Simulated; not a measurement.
# S7RbP2In, r2SCAN: a self-consistent calculation at fixed positions

Program: an electronic-structure code (development build), plane waves with its own PAW datasets. The cell is a known structure type with other elements put in, at an estimated volume, with no exact symmetry. It was generated, and needn't be a real material.

## Input

Lengths are in Å, energies in eV and positions fractional. Keys for the starting density, mixing and convergence are left out.

```yaml
crystal:
  lattice:
    - [4.71128875, 5.34610134, -0.07685713]
    - [4.63837585, -5.28209668, -0.05644598]
    - [1.13963208, 0.0199251, -6.48811092]
  atoms:
    - { symbol: S, position: [0.707976, 0.630292, 0.306087] }
    - { symbol: S, position: [0.371391, 0.286645, 0.714979] }
    - { symbol: S, position: [0.887237, 0.523432, 0.80086] }
    - { symbol: S, position: [0.482525, 0.099685, 0.182746] }
    - { symbol: Rb, position: [0.923194, 0.087316, 0.494954] }
    - { symbol: P, position: [0.953692, 0.637369, 0.088884] }
    - { symbol: P, position: [0.357526, 0.047087, 0.921247] }
    - { symbol: In, position: [0.502015, 0.502181, 0.99167] }
    - { symbol: S, position: [0.023979, 0.966458, 0.987711] }
    - { symbol: S, position: [0.168594, 0.520336, 0.249887] }
    - { symbol: S, position: [0.479869, 0.826106, 0.740563] }
kpoints:
  mp_grid: { grid: [3, 3, 3], shift: [0.0, 0.5, 0.5] }
magnetization:
  spin_polarized: false
scf:
  occupations: { method: methfessel_paxton, width: 0.1602 }
  lower_state_search: "off"
hamiltonian:
  pseudopotentials: { kind: paw }
  xc: r2scan
basis:
  ecutwfc: 500
```

## Result

- Free energy: -16754.3954 eV per cell, -1523.1269 eV per atom (its zero depends on the PAW datasets)
- Energy extrapolated to zero smearing: -16754.3954 eV per cell
- Valence electrons: 74
- k-points at the start of the run: 14
- Spin: not polarised

Electrons near each atom are the smooth valence density's integral over a sphere (radii in Å: S 1.32, Rb 1.40, P 1.39, In 1.40). The spheres may overlap, only waves up to 11 Å⁻¹ are summed, and the values aren't ionic charges.

| Atom | Electrons |
|---|---|
| S 1 | 5.29 |
| S 2 | 5.42 |
| S 3 | 5.19 |
| S 4 | 5.30 |
| Rb 5 | 7.44 |
| P 6 | 4.82 |
| P 7 | 4.99 |
| In 8 | 11.16 |
| S 9 | 5.22 |
| S 10 | 5.26 |
| S 11 | 5.21 |

Long-wave Fourier components of the smooth valence density, as its integral over the cell times exp(-iG·r), in electrons:

| h k l | d, Å | Re | Im |
|---|---|---|---|
| 1 0 0 | 6.994 | -7.07 | -0.23 |
| 0 1 0 | 6.906 | -7.10 | 0.95 |
| 0 0 1 | 6.471 | 16.1 | 0.93 |
| 1 -1 0 | 5.314 | 11.6 | -5.74 |
| 1 0 1 | 5.135 | -7.74 | -9.29 |
| 0 1 1 | 5.086 | -6.80 | 7.42 |
| 1 1 0 | 4.593 | 0.15 | -0.76 |
| 1 0 -1 | 4.440 | -11.9 | -0.64 |
| 0 1 -1 | 4.426 | -11.0 | 1.20 |
| 1 1 1 | 4.127 | 8.42 | 1.71 |
| 1 -1 1 | 4.114 | 5.17 | -10.4 |
| 1 -1 -1 | 4.099 | 3.80 | -12.5 |
| 2 0 0 | 3.497 | 17.6 | 9.61 |
| 1 1 -1 | 3.453 | -2.14 | 0.26 |

This state isn't known to be the ground state.
